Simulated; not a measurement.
# Th2H4, B3LYP5: a self-consistent calculation at fixed positions

Program: an electronic-structure code (development build), plane waves with its own PAW datasets. The cell is strained, with displaced atoms. It was generated, and needn't be a real material.

## Input

Lengths are in Å, energies in eV and positions fractional. Keys for the starting density, mixing and convergence are left out.

```yaml
crystal:
  lattice:
    - [-4.110993, -0.030051, 4.975633]
    - [2.001677, -2.029408, 2.456195]
    - [2.023496, 2.042997, 2.449485]
  atoms:
    - { symbol: Th, position: [0.997239, 0.066226, 0.006989] }
    - { symbol: Th, position: [0.555763, 0.541513, 0.461527] }
    - { symbol: H, position: [0.101393, 0.622398, 0.629244] }
    - { symbol: H, position: [0.57466, 0.138506, 0.162287] }
    - { symbol: H, position: [0.380668, 0.897127, 0.889092] }
    - { symbol: H, position: [0.837085, 0.345183, 0.423296] }
kpoints:
  mp_grid: { grid: [2, 3, 3], shift: [0, 0, 0] }
magnetization:
  spin_polarized: false
scf:
  occupations: { method: cold, width: 0.0133 }
hamiltonian:
  pseudopotentials: { kind: paw }
  xc: b3lyp5
basis:
  ecutwfc: 420
```

## Result

The hybrid ran on the mesh above. Its free energy and density were then corrected to a 3×5×5 mesh, by adding the change that a BLYP run showed between the two meshes.

- Free energy: -26538.6922 eV per cell, -4423.1154 eV per atom (its zero depends on the PAW datasets)
- Valence electrons: 28
- k-points at the start of the run: 10
- Spin: not polarised

Electrons near each atom are the smooth valence density's integral over a sphere (radii in Å: Th 1.40, H 0.66). The spheres may overlap, only waves up to 11 Å⁻¹ are summed, and the values aren't ionic charges.

| Atom | Electrons |
|---|---|
| Th 1 | 8.53 |
| Th 2 | 8.65 |
| H 3 | 0.72 |
| H 4 | 0.76 |
| H 5 | 0.68 |
| H 6 | 0.83 |

Long-wave Fourier components of the smooth valence density, as its integral over the cell times exp(-iG·r), in electrons:

| h k l | d, Å | Re | Im |
|---|---|---|---|
| 1 0 0 | 6.334 | 0.25 | 3.31 |
| 0 0 1 | 3.418 | -0.10 | -1.31 |
| 0 1 0 | 3.399 | -0.18 | -0.92 |
| 2 0 0 | 3.167 | 7.66 | -2.42 |
| 1 1 0 | 3.147 | 6.98 | -3.89 |
| 1 0 1 | 3.137 | 7.83 | -0.50 |
| 0 1 1 | 3.114 | 7.60 | -1.78 |
| 1 1 1 | 3.034 | -0.29 | -0.54 |
| 1 0 -1 | 2.893 | 3.76 | -2.72 |
| 1 -1 0 | 2.863 | 3.72 | 0.64 |
| 1 -1 -1 | 2.603 | 0.18 | 2.07 |
| 2 1 1 | 2.470 | 1.54 | -3.12 |
| 2 1 0 | 2.460 | 1.29 | 1.49 |
| 2 0 1 | 2.444 | 0.44 | 1.11 |

This state isn't known to be the ground state.
